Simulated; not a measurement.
# Os3Co, r2SCAN: a self-consistent calculation at fixed positions

Program: an electronic-structure code (development build), plane waves with its own PAW datasets. The cell is a known structure type with other elements put in, at an estimated volume. It was generated, and needn't be a real material.

## Input

Lengths are in Å, energies in eV and positions fractional. Keys for the starting density, mixing and convergence are left out.

```yaml
crystal:
  lattice:
    - [3.93696, 0.0, 0.0]
    - [0.0, 3.93696, 0.0]
    - [0.0, 0.0, 3.93696]
  atoms:
    - { symbol: Os, position: [0.0, 0.5, 0.5] }
    - { symbol: Os, position: [0.5, 0.0, 0.5] }
    - { symbol: Os, position: [0.5, 0.5, 0.0] }
    - { symbol: Co, position: [0.0, 0.0, 0.0] }
kpoints:
  mp_grid: { grid: [5, 5, 5], shift: [0.0, 0.0, 0.0] }
magnetization:
  spin_polarized: false
scf:
  occupations: { method: gaussian, width: 0.0138 }
  lower_state_search: "off"
hamiltonian:
  pseudopotentials: { kind: paw }
  xc: r2scan
basis:
  ecutwfc: 500
```

## Result

- Free energy: -39322.1499 eV per cell, -9830.5375 eV per atom (its zero depends on the PAW datasets)
- Energy extrapolated to zero smearing: -39322.1496 eV per cell
- Valence electrons: 65
- k-points at the start of the run: 10
- Spin: not polarised

Electrons near each atom are the smooth valence density's integral over a sphere (radii in Å: Os 1.40, Co 1.39). The spheres may overlap, only waves up to 11 Å⁻¹ are summed, and the values aren't ionic charges.

| Atom | Electrons |
|---|---|
| Os 1 | 14.74 |
| Os 2 | 14.74 |
| Os 3 | 14.74 |
| Co 4 | 16.65 |

Long-wave Fourier components of the smooth valence density, as its integral over the cell times exp(-iG·r), in electrons:

| h k l | d, Å | Re | Im |
|---|---|---|---|
| 0 0 1 | 3.937 | 2.82 | 0.00 |
| 0 1 0 | 3.937 | 2.82 | 0.00 |
| 1 0 0 | 3.937 | 2.82 | 0.00 |
| 0 1 1 | 2.784 | 3.76 | 0.00 |
| 0 1 -1 | 2.784 | 3.76 | 0.00 |
| 1 0 1 | 2.784 | 3.76 | 0.00 |
| 1 0 -1 | 2.784 | 3.76 | 0.00 |
| 1 1 0 | 2.784 | 3.76 | 0.00 |
| 1 -1 0 | 2.784 | 3.76 | 0.00 |
| 1 1 1 | 2.273 | 29.4 | 0.00 |
| 1 1 -1 | 2.273 | 29.4 | 0.00 |
| 1 -1 1 | 2.273 | 29.4 | 0.00 |
| 1 -1 -1 | 2.273 | 29.4 | 0.00 |
| 0 0 2 | 1.968 | 24.1 | 0.00 |

This state isn't known to be the ground state.
